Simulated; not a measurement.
# P2Cl2Ba4, PBE: a self-consistent calculation at fixed positions

Program: an electronic-structure code (development build), plane waves with its own PAW datasets. The cell is strained, with displaced atoms. It was generated, and needn't be a real material.

## Input

Lengths are in Å, energies in eV and positions fractional. Keys for the starting density, mixing and convergence are left out.

```yaml
crystal:
  lattice:
    - [6.988143, 4.060435, 0.099162]
    - [-2.345841, 4.088945, 0.118616]
    - [-2.353511, 1.58244, 7.524443]
  atoms:
    - { symbol: P, position: [0.25375, 0.259756, 0.504713] }
    - { symbol: P, position: [0.731022, 0.701032, 0.513283] }
    - { symbol: Cl, position: [0.995413, 6.1e-05, 0.021044] }
    - { symbol: Cl, position: [0.507044, 0.557247, 0.024442] }
    - { symbol: Ba, position: [0.100419, 0.658143, 0.728924] }
    - { symbol: Ba, position: [0.607568, 0.13108, 0.758557] }
    - { symbol: Ba, position: [0.391939, 0.826181, 0.253631] }
    - { symbol: Ba, position: [0.919699, 0.380862, 0.289356] }
kpoints:
  mp_grid: { grid: [3, 4, 3], shift: [0.0, 0.0, 0.5] }
magnetization:
  spin_polarized: false
scf:
  occupations: { method: fermi_dirac }
  lower_state_search: "off"
hamiltonian:
  pseudopotentials: { kind: paw }
  xc: pbe
basis:
  ecutwfc: 420
```

## Result

- Free energy: -27481.2474 eV per cell, -3435.1559 eV per atom (its zero depends on the PAW datasets)
- Energy extrapolated to zero smearing: -27481.2457 eV per cell
- Valence electrons: 64
- k-points at the start of the run: 19
- Spin: not polarised

Electrons near each atom are the smooth valence density's integral over a sphere (radii in Å: P 1.39, Cl 1.28, Ba 1.40). The spheres may overlap, only waves up to 11 Å⁻¹ are summed, and the values aren't ionic charges.

| Atom | Electrons |
|---|---|
| P 1 | 4.43 |
| P 2 | 4.37 |
| Cl 3 | 6.22 |
| Cl 4 | 6.26 |
| Ba 5 | 7.36 |
| Ba 6 | 7.38 |
| Ba 7 | 7.40 |
| Ba 8 | 7.39 |

Long-wave Fourier components of the smooth valence density, as its integral over the cell times exp(-iG·r), in electrons:

| h k l | d, Å | Re | Im |
|---|---|---|---|
| 1 0 0 | 7.986 | 0.36 | -0.42 |
| 0 0 1 | 7.473 | 0.39 | -1.14 |
| 1 0 -1 | 5.931 | -0.26 | 0.81 |
| 1 0 1 | 5.081 | -3.15 | 0.26 |
| 0 1 1 | 4.559 | 4.22 | 4.31 |
| 0 1 0 | 4.428 | -1.71 | 3.50 |
| 1 -1 -1 | 4.018 | -1.21 | 3.26 |
| 2 0 0 | 3.993 | 10.2 | -1.27 |
| 1 1 0 | 3.972 | 2.77 | -2.53 |
| 1 1 1 | 3.903 | -4.78 | -1.07 |
| 1 -1 0 | 3.780 | -3.96 | 1.87 |
| 2 0 -1 | 3.771 | -4.17 | 2.29 |
| 0 0 2 | 3.736 | -4.26 | -1.46 |
| 1 0 -2 | 3.604 | 1.27 | 0.29 |

This state isn't known to be the ground state.
